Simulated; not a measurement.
# Co, r2SCAN: a self-consistent calculation at fixed positions

Program: an electronic-structure code (development build), plane waves with its own PAW datasets. The system is an isolated atom, molecule or cluster in a periodic box.

## Input

Lengths are in Å, energies in eV and positions fractional. Keys for the starting density, mixing and convergence are left out.

```yaml
crystal:
  lattice:
    - [9.122316, 0.0, 0.0]
    - [0.0, 9.399361, 0.0]
    - [0.0, 0.0, 9.465155]
  atoms:
    - { symbol: Co, position: [0.5, 0.5, 0.5], spin: 3.0 }
kpoints:
  mp_grid: { grid: [1, 1, 1], shift: [0.0, 0.0, 0.0] }
magnetization:
  spin_polarized: true
scf:
  occupations: { method: gaussian, width: 0.0175 }
hamiltonian:
  pseudopotentials: { kind: paw }
  xc: r2scan
basis:
  ecutwfc: 500
```

## Result

- Free energy: -5126.8185 eV per cell, -5126.8185 eV per atom (its zero depends on the PAW datasets)
- Energy extrapolated to zero smearing: -5126.8185 eV per cell
- Valence electrons: 17
- k-points at the start of the run: 1 (the crystal's symmetry wasn't imposed)
- Spin: collinear
- Total spin moment of the cell: about 3.0 μB

Electrons near each atom are the smooth valence density's integral over a sphere (radii in Å: Co 1.39). The spheres may overlap, only waves up to 11 Å⁻¹ are summed, and the values aren't ionic charges. The spin moments are the program's own, from other spheres that don't overlap.

| Atom | Electrons | Spin moment, μB |
|---|---|---|
| Co 1 | 15.71 | 3.00 |

Long-wave Fourier components of the smooth valence density, as its integral over the cell times exp(-iG·r), in electrons:

| h k l | d, Å | Re | Im |
|---|---|---|---|
| 0 0 1 | 9.465 | -16.4 | 0.00 |
| 0 1 0 | 9.399 | -16.4 | 0.00 |
| 1 0 0 | 9.122 | -16.2 | 0.00 |
| 0 1 1 | 6.670 | 15.8 | 0.00 |
| 0 1 -1 | 6.670 | 15.8 | 0.00 |
| 1 0 1 | 6.568 | 15.7 | 0.00 |
| 1 0 -1 | 6.568 | 15.7 | 0.00 |
| 1 1 0 | 6.546 | 15.7 | 0.00 |
| 1 -1 0 | 6.546 | 15.7 | 0.00 |
| 1 1 1 | 5.384 | -15.2 | 0.00 |
| 1 1 -1 | 5.384 | -15.2 | 0.00 |
| 1 -1 1 | 5.384 | -15.2 | 0.00 |
| 1 -1 -1 | 5.384 | -15.2 | 0.00 |
| 0 0 2 | 4.733 | 14.8 | 0.00 |

A later search on this cell and these settings reached a state 18 meV per atom lower, so the state above isn't the ground state.
